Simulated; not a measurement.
# Sb2Te4Sn, a composed functional: a self-consistent calculation at fixed positions

Program: an electronic-structure code (development build), plane waves with its own PAW datasets. The cell is a known structure type with other elements put in, at an estimated volume, with no exact symmetry. It was generated, and needn't be a real material.

## Input

Lengths are in Å, energies in eV and positions fractional. Keys for the starting density, mixing and convergence are left out.

```yaml
crystal:
  lattice:
    - [4.29619496, 0.14610631, 0.03988355]
    - [-2.02156545, 3.81233576, -0.04510189]
    - [-1.97729407, 1.12837974, 14.20585223]
  atoms:
    - { symbol: Sb, position: [0.465773, 0.662261, 0.290645] }
    - { symbol: Sb, position: [0.581051, 0.417924, 0.70588] }
    - { symbol: Te, position: [0.131411, 0.839534, 0.448832] }
    - { symbol: Te, position: [0.789499, 0.124327, 0.562249] }
    - { symbol: Sn, position: [0.02681, 0.013217, 0.00074] }
    - { symbol: Te, position: [0.264513, 0.667089, 0.852167] }
    - { symbol: Te, position: [0.742207, 0.283727, 0.140437] }
kpoints:
  mp_grid: { grid: [5, 5, 2], shift: [0.5, 0.0, 0.5] }
magnetization:
  spin_polarized: false
scf:
  occupations: { method: fermi_dirac, width: 0.041 }
  lower_state_search: "off"
hamiltonian:
  pseudopotentials: { kind: paw }
  xc: { exchange: { slater: 0.17, pbe: 0.83 }, correlation: vwn5 }
basis:
  ecutwfc: 420
```

## Result

- Free energy: -47078.3221 eV per cell, -6725.4746 eV per atom (its zero depends on the PAW datasets)
- Energy extrapolated to zero smearing: -47078.3148 eV per cell
- Valence electrons: 108
- k-points at the start of the run: 25
- Spin: not polarised

Electrons near each atom are the smooth valence density's integral over a sphere (radii in Å: Sb 1.40, Te 1.40, Sn 1.40). The spheres may overlap, only waves up to 11 Å⁻¹ are summed, and the values aren't ionic charges.

| Atom | Electrons |
|---|---|
| Sb 1 | 12.87 |
| Sb 2 | 12.90 |
| Te 3 | 14.06 |
| Te 4 | 14.08 |
| Sn 5 | 12.05 |
| Te 6 | 14.06 |
| Te 7 | 14.06 |

Long-wave Fourier components of the smooth valence density, as its integral over the cell times exp(-iG·r), in electrons:

| h k l | d, Å | Re | Im |
|---|---|---|---|
| 0 0 1 | 14.231 | -4.01 | 1.31 |
| 0 0 2 | 7.116 | 4.14 | -2.41 |
| 0 0 3 | 4.744 | -7.31 | 0.04 |
| 0 1 0 | 3.868 | 1.02 | 3.31 |
| 1 0 0 | 3.852 | -1.03 | 3.89 |
| 0 1 1 | 3.807 | -1.07 | -9.45 |
| 1 0 -1 | 3.795 | 0.08 | -3.53 |
| 0 1 -1 | 3.662 | -7.46 | 0.50 |
| 1 0 1 | 3.645 | 7.47 | -4.80 |
| 1 -1 -1 | 3.631 | -0.75 | 0.84 |
| 1 -1 0 | 3.613 | -9.71 | 2.40 |
| 0 0 4 | 3.558 | 2.87 | -1.92 |
| 0 1 2 | 3.513 | -3.66 | -5.59 |
| 1 0 -2 | 3.507 | -3.29 | -3.62 |

This state isn't known to be the ground state.
